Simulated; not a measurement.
# O2Sb4Ba4Ta4, revPBE: a self-consistent calculation at fixed positions

Program: an electronic-structure code (development build), plane waves with its own PAW datasets. The cell is a known structure type with other elements put in, at an estimated volume. It was generated, and needn't be a real material.

## Input

Lengths are in Å, energies in eV and positions fractional. Keys for the starting density, mixing and convergence are left out.

```yaml
crystal:
  lattice:
    - [4.763047, 0.0, 0.0]
    - [-2.381524, 4.12492, 0.0]
    - [0.0, 0.0, 20.265704]
  atoms:
    - { symbol: O, position: [0.3333, 0.6667, 0.75] }
    - { symbol: O, position: [0.6666, 0.3333, 0.25] }
    - { symbol: Sb, position: [0.3333, 0.6667, 0.3873] }
    - { symbol: Sb, position: [0.6666, 0.3333, 0.8873] }
    - { symbol: Sb, position: [0.3333, 0.6667, 0.1127] }
    - { symbol: Sb, position: [0.6667, 0.3334, 0.6127] }
    - { symbol: Ba, position: [0.0, 0.0, 0.25] }
    - { symbol: Ba, position: [0.0, 0.0, 0.75] }
    - { symbol: Ba, position: [0.0, 0.0, 0.0] }
    - { symbol: Ba, position: [0.0, 0.0, 0.5] }
    - { symbol: Ta, position: [0.3333, 0.6667, 0.6495] }
    - { symbol: Ta, position: [0.6666, 0.3333, 0.1495] }
    - { symbol: Ta, position: [0.3333, 0.6667, 0.8505] }
    - { symbol: Ta, position: [0.6667, 0.3334, 0.3505] }
kpoints:
  mp_grid: { grid: [5, 5, 1], shift: [0.0, 0.0, 0.0] }
magnetization:
  spin_polarized: false
scf:
  occupations: { method: cold, width: 0.1404 }
  lower_state_search: "off"
hamiltonian:
  pseudopotentials: { kind: paw }
  xc: revpbe
basis:
  ecutwfc: 420
```

## Result

- Free energy: -90692.8131 eV per cell, -6478.0581 eV per atom (its zero depends on the PAW datasets)
- Energy extrapolated to zero smearing: -90692.8071 eV per cell
- Valence electrons: 164
- k-points at the start of the run: 13
- Spin: not polarised

Electrons near each atom are the smooth valence density's integral over a sphere (radii in Å: O 0.95, Sb 1.40, Ba 1.40, Ta 1.40). The spheres may overlap, only waves up to 11 Å⁻¹ are summed, and the values aren't ionic charges.

| Atom | Electrons |
|---|---|
| O 1 | 5.71 |
| O 2 | 5.71 |
| Sb 3 | 13.24 |
| Sb 4 | 13.24 |
| Sb 5 | 13.24 |
| Sb 6 | 13.24 |
| Ba 7 | 7.46 |
| Ba 8 | 7.46 |
| Ba 9 | 7.38 |
| Ba 10 | 7.38 |
| Ta 11 | 11.14 |
| Ta 12 | 11.14 |
| Ta 13 | 11.14 |
| Ta 14 | 11.14 |

Long-wave Fourier components of the smooth valence density, as its integral over the cell times exp(-iG·r), in electrons:

| h k l | d, Å | Re | Im |
|---|---|---|---|
| 0 0 2 | 10.133 | -17.6 | 0.00 |
| 0 0 4 | 5.066 | -42.3 | 0.00 |
| 0 1 0 | 4.125 | -23.1 | 0.01 |
| 1 -1 0 | 4.125 | -23.1 | -0.01 |
| 1 0 0 | 4.125 | -23.1 | -0.01 |
| 0 1 1 | 4.042 | -8.24 | 0.00 |
| 0 1 -1 | 4.042 | 8.26 | 0.00 |
| 1 -1 1 | 4.042 | -8.25 | 0.00 |
| 1 -1 -1 | 4.042 | 8.25 | 0.00 |
| 1 0 1 | 4.042 | 8.24 | 0.00 |
| 1 0 -1 | 4.042 | -8.26 | -0.01 |
| 0 1 2 | 3.821 | 6.61 | 0.00 |
| 0 1 -2 | 3.821 | 6.61 | 0.00 |
| 1 -1 2 | 3.821 | 6.61 | 0.00 |

This state isn't known to be the ground state.
